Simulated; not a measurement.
# CaNiB2O6, LDA +U: a self-consistent calculation at fixed positions

Program: an electronic-structure code (development build), plane waves with its own PAW datasets. The cell is a known structure type with other elements put in, at an estimated volume. It was generated, and needn't be a real material.

## Input

Lengths are in Å, energies in eV and positions fractional. Keys for the starting density, mixing and convergence are left out.

```yaml
crystal:
  lattice:
    - [2.284898, 3.957558, 0.0]
    - [-2.284898, 3.957558, 0.0]
    - [-2.284898, 1.319183, 5.042014]
  atoms:
    - { symbol: Ca, position: [0.0, 0.0, 0.0] }
    - { symbol: Ni, position: [0.5, 0.0, 0.5] }
    - { symbol: B, position: [0.2395, 0.521, 0.7185] }
    - { symbol: B, position: [0.7605, 0.479, 0.2815] }
    - { symbol: O, position: [0.508, 0.219, 0.7251] }
    - { symbol: O, position: [0.273, 0.7829, 0.7251] }
    - { symbol: O, position: [0.9441, 0.5479, 0.7251] }
    - { symbol: O, position: [0.492, 0.781, 0.2749] }
    - { symbol: O, position: [0.727, 0.2171, 0.2749] }
    - { symbol: O, position: [0.0559, 0.4521, 0.2749] }
kpoints:
  mp_grid: { grid: [5, 5, 4], shift: [0.0, 0.0, 0.0] }
magnetization:
  spin_polarized: true
  magnetic_field: -8.05
scf:
  occupations: { method: fermi_dirac }
hamiltonian:
  pseudopotentials: { kind: paw }
  xc: lda
  hubbard:
    projectors: all-electron-ortho-atomic
    sites:
      - { species: Ni, l: d, u_eff: 2.11 }
      - { species: O, l: p, u_eff: 1.88 }
basis:
  ecutwfc: 420
```

## Result

- Free energy: -11176.3832 eV per cell, -1117.6383 eV per atom (its zero depends on the PAW datasets)
- Energy extrapolated to zero smearing: -11176.3820 eV per cell
- Valence electrons: 70
- k-points at the start of the run: 51
- Spin: collinear, with every site's spin moment under 0.01 μB

Electrons near each atom are the smooth valence density's integral over a sphere (radii in Å: Ca 1.40, Ni 1.38, B 1.15, O 0.95). The spheres may overlap, only waves up to 11 Å⁻¹ are summed, and the values aren't ionic charges.

| Atom | Electrons |
|---|---|
| Ca 1 | 8.85 |
| Ni 2 | 18.45 |
| B 3 | 6.47 |
| B 4 | 6.47 |
| O 5 | 5.93 |
| O 6 | 5.93 |
| O 7 | 5.93 |
| O 8 | 5.93 |
| O 9 | 5.93 |
| O 10 | 5.93 |

Long-wave Fourier components of the smooth valence density, as its integral over the cell times exp(-iG·r), in electrons:

| h k l | d, Å | Re | Im |
|---|---|---|---|
| 0 0 1 | 5.042 | -14.0 | 0.00 |
| 0 1 1 | 3.829 | -9.75 | 0.00 |
| 1 1 0 | 3.829 | -9.75 | 0.00 |
| 1 0 0 | 3.829 | -9.75 | 0.00 |
| 0 1 0 | 3.506 | 12.3 | 0.00 |
| 1 1 1 | 3.506 | 12.3 | 0.00 |
| 1 0 -1 | 3.506 | 12.3 | 0.00 |
| 0 1 2 | 2.734 | 25.1 | 0.00 |
| 1 1 -1 | 2.734 | 25.1 | 0.00 |
| 1 0 1 | 2.734 | 25.1 | 0.00 |
| 0 0 2 | 2.521 | -7.31 | 0.00 |
| 0 1 -1 | 2.403 | -3.90 | 0.00 |
| 1 1 2 | 2.403 | -3.90 | 0.00 |
| 1 0 -2 | 2.403 | -3.90 | 0.00 |

This state isn't known to be the ground state.
